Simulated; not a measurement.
# TmGe2Ni2, r2SCAN: a self-consistent calculation at fixed positions

Program: an electronic-structure code (development build), plane waves with its own PAW datasets. The cell is a known structure type with other elements put in, at an estimated volume. It was generated, and needn't be a real material.

## Input

Lengths are in Å, energies in eV and positions fractional. Keys for the starting density, mixing and convergence are left out.

```yaml
crystal:
  lattice:
    - [0.0, 4.099199, 0.0]
    - [4.099199, 0.0, 0.0]
    - [2.0496, 2.0496, -4.684884]
  atoms:
    - { symbol: Tm, position: [0.0, 0.0, 0.0] }
    - { symbol: Ge, position: [0.375, 0.375, 0.25] }
    - { symbol: Ge, position: [0.625, 0.625, 0.75] }
    - { symbol: Ni, position: [0.75, 0.25, 0.5] }
    - { symbol: Ni, position: [0.25, 0.75, 0.5] }
kpoints:
  mp_grid: { grid: [5, 5, 4], shift: [0.5, 0.5, 0.0] }
magnetization:
  spin_polarized: false
scf:
  occupations: { method: gaussian, width: 0.1911 }
  lower_state_search: standard
hamiltonian:
  pseudopotentials: { kind: paw }
  xc: r2scan
basis:
  ecutwfc: 500
```

## Result

- Free energy: -33221.3624 eV per cell, -6644.2725 eV per atom (its zero depends on the PAW datasets)
- Energy extrapolated to zero smearing: -33221.2361 eV per cell
- Valence electrons: 87
- k-points at the start of the run: 51 (the crystal's symmetry wasn't imposed)
- Spin: not polarised

Electrons near each atom are the smooth valence density's integral over a sphere (radii in Å: Tm 1.40, Ge 1.40, Ni 1.38). The spheres may overlap, only waves up to 11 Å⁻¹ are summed, and the values aren't ionic charges.

| Atom | Electrons |
|---|---|
| Tm 1 | 20.92 |
| Ge 2 | 13.36 |
| Ge 3 | 13.36 |
| Ni 4 | 17.80 |
| Ni 5 | 17.80 |

Long-wave Fourier components of the smooth valence density, as its integral over the cell times exp(-iG·r), in electrons:

| h k l | d, Å | Re | Im |
|---|---|---|---|
| 0 0 1 | 4.685 | -12.7 | 0.00 |
| 0 1 1 | 3.756 | 2.28 | 0.00 |
| 1 0 1 | 3.756 | 2.28 | 0.00 |
| 0 1 0 | 3.756 | 2.28 | 0.00 |
| 1 0 0 | 3.756 | 2.28 | 0.00 |
| 1 -1 0 | 2.899 | 7.56 | 0.00 |
| 1 1 1 | 2.899 | 7.56 | 0.00 |
| 0 1 2 | 2.484 | 26.1 | 0.00 |
| 1 0 2 | 2.484 | 26.1 | 0.00 |
| 0 1 -1 | 2.484 | 26.1 | 0.00 |
| 1 0 -1 | 2.484 | 26.1 | 0.00 |
| 1 1 2 | 2.465 | 38.3 | 0.00 |
| 1 -1 1 | 2.465 | 38.3 | 0.00 |
| 1 -1 -1 | 2.465 | 38.3 | 0.00 |

This state isn't known to be the ground state.
